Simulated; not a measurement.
# NdB6, r2SCAN +U: a self-consistent calculation at fixed positions

Program: an electronic-structure code (development build), plane waves with its own PAW datasets. The cell is strained, with displaced atoms. It was generated, and needn't be a real material.

## Input

Lengths are in Å, energies in eV and positions fractional. Keys for the starting density, mixing and convergence are left out.

```yaml
crystal:
  lattice:
    - [4.070605, -0.055772, 0.007652]
    - [-0.055772, 3.989528, -0.076096]
    - [0.007652, -0.076096, 4.137297]
  atoms:
    - { symbol: Nd, position: [0.004181, 0.009922, 0.012966], spin: 3.0 }
    - { symbol: B, position: [0.251622, 0.488248, 0.480136], spin: 0.0 }
    - { symbol: B, position: [0.533252, 0.229196, 0.507905], spin: 0.0 }
    - { symbol: B, position: [0.785508, 0.446039, 0.491962], spin: 0.0 }
    - { symbol: B, position: [0.50318, 0.807207, 0.490654], spin: 0.0 }
    - { symbol: B, position: [0.528414, 0.543221, 0.13745], spin: 0.0 }
    - { symbol: B, position: [0.515752, 0.521353, 0.781026], spin: 0.0 }
kpoints:
  mp_grid: { grid: [5, 5, 4], shift: [0.5, 0.0, 0.0] }
magnetization:
  spin_polarized: true
scf:
  occupations: { method: fermi_dirac }
hamiltonian:
  pseudopotentials: { kind: paw }
  xc: r2scan
  hubbard:
    projectors: all-electron-ortho-atomic
    sites: [{ species: Nd, l: f, u_eff: 5.2 }]
basis:
  ecutwfc: 500
```

## Result

- Free energy: -8283.9946 eV per cell, -1183.4278 eV per atom (its zero depends on the PAW datasets)
- Energy extrapolated to zero smearing: -8283.9825 eV per cell
- Valence electrons: 32
- k-points at the start of the run: 51
- Spin: collinear
- Total spin moment of the cell: about 3.1 μB

Electrons near each atom are the smooth valence density's integral over a sphere (radii in Å: Nd 1.40, B 1.15). The spheres may overlap, only waves up to 11 Å⁻¹ are summed, and the values aren't ionic charges. The spin moments are the program's own, from other spheres that don't overlap.

| Atom | Electrons | Spin moment, μB |
|---|---|---|
| Nd 1 | 11.43 | 3.00 |
| B 2 | 3.81 | 0.00 |
| B 3 | 4.33 | 0.00 |
| B 4 | 3.94 | 0.00 |
| B 5 | 3.70 | 0.00 |
| B 6 | 3.56 | 0.00 |
| B 7 | 4.22 | 0.00 |

Eigenvalues of the Hubbard occupation matrices (spin up; spin down):

- Nd 1 4f: 0.01 0.02 0.02 0.02 1.00 1.00 1.00; 0.00 0.01 0.01 0.01 0.01 0.01 0.01

Long-wave Fourier components of the smooth valence density, as the integral over the cell of the density times exp(-iG·r), in electrons:

| h k l | d, Å | Re | Im |
|---|---|---|---|
| 0 0 1 | 4.135 | 2.39 | -0.65 |
| 1 0 0 | 4.069 | 1.22 | 0.77 |
| 0 1 0 | 3.986 | 1.86 | -0.71 |
| 0 1 -1 | 2.925 | 6.94 | 1.36 |
| 1 0 1 | 2.905 | 7.40 | -1.19 |
| 1 0 -1 | 2.896 | 7.53 | 0.63 |
| 1 -1 0 | 2.888 | 7.32 | 0.60 |
| 0 1 1 | 2.818 | 6.85 | -0.03 |
| 1 1 0 | 2.809 | 8.02 | -1.27 |
| 1 -1 1 | 2.401 | 6.90 | 0.12 |
| 1 1 -1 | 2.350 | 5.45 | -0.82 |
| 1 -1 -1 | 2.336 | 6.03 | 0.22 |
| 1 1 1 | 2.298 | 4.90 | -0.81 |
| 0 0 2 | 2.067 | 5.31 | -0.69 |

This state isn't known to be the ground state. An open f shell has many self-consistent states, and a run often ends in a higher one.
